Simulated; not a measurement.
# Gd3Ag3Ge3, PBE: a self-consistent calculation at fixed positions

Program: an electronic-structure code (development build), plane waves with its own PAW datasets. The cell is disordered. It was generated, and needn't be a real material.

## Input

Lengths are in Å, energies in eV and positions fractional. Keys for the starting density, mixing and convergence are left out.

```yaml
crystal:
  lattice:
    - [5.591094, 0.05499, -0.407081]
    - [0.785701, 6.137841, -0.974058]
    - [-0.704592, 0.525937, 5.587778]
  atoms:
    - { symbol: Gd, position: [0.918218, 0.39383, 0.583063] }
    - { symbol: Gd, position: [0.362911, 0.102361, 0.920681] }
    - { symbol: Gd, position: [0.855162, 0.908738, 0.725519] }
    - { symbol: Ag, position: [0.440001, 0.546251, 0.085573] }
    - { symbol: Ag, position: [0.395791, 0.892678, 0.374133] }
    - { symbol: Ag, position: [0.405387, 0.310218, 0.443428] }
    - { symbol: Ge, position: [0.295067, 0.659059, 0.664523] }
    - { symbol: Ge, position: [0.813059, 0.277339, 0.051154] }
    - { symbol: Ge, position: [0.02177, 0.72117, 0.179892] }
kpoints:
  mp_grid: { grid: [4, 3, 3], shift: [0.5, 0.5, 0.5] }
magnetization:
  spin_polarized: false
scf:
  occupations: { method: fermi_dirac }
  lower_state_search: "off"
hamiltonian:
  pseudopotentials: { kind: paw }
  xc: pbe
basis:
  ecutwfc: 420
```

## Result

- Free energy: -63632.6016 eV per cell, -7070.2891 eV per atom (its zero depends on the PAW datasets)
- Energy extrapolated to zero smearing: -63631.4377 eV per cell
- Valence electrons: 153
- k-points at the start of the run: 18
- Spin: not polarised

Electrons near each atom are the smooth valence density's integral over a sphere (radii in Å: Gd 1.40, Ag 1.40, Ge 1.40). The spheres may overlap, only waves up to 11 Å⁻¹ are summed, and the values aren't ionic charges.

| Atom | Electrons |
|---|---|
| Gd 1 | 15.97 |
| Gd 2 | 16.00 |
| Gd 3 | 16.02 |
| Ag 4 | 18.34 |
| Ag 5 | 18.34 |
| Ag 6 | 18.28 |
| Ge 7 | 13.21 |
| Ge 8 | 12.98 |
| Ge 9 | 12.84 |

Long-wave Fourier components of the smooth valence density, as its integral over the cell times exp(-iG·r), in electrons:

| h k l | d, Å | Re | Im |
|---|---|---|---|
| 0 1 0 | 6.189 | -7.34 | -0.22 |
| 0 0 1 | 5.541 | -4.47 | -1.26 |
| 1 0 0 | 5.449 | -16.5 | -19.9 |
| 1 1 0 | 4.391 | 11.5 | 8.11 |
| 1 0 -1 | 4.307 | 9.89 | -7.25 |
| 0 1 -1 | 4.237 | -1.69 | -10.5 |
| 0 1 1 | 4.027 | 4.47 | 7.40 |
| 1 -1 0 | 3.843 | -13.8 | -5.09 |
| 1 1 -1 | 3.804 | 18.8 | 5.29 |
| 1 0 1 | 3.567 | -8.41 | 22.6 |
| 1 -1 -1 | 3.316 | 20.2 | -8.96 |
| 1 1 1 | 3.166 | 9.26 | -2.99 |
| 0 2 0 | 3.094 | -8.37 | 15.2 |
| 1 -1 1 | 3.020 | -3.77 | 1.17 |

This state isn't known to be the ground state.
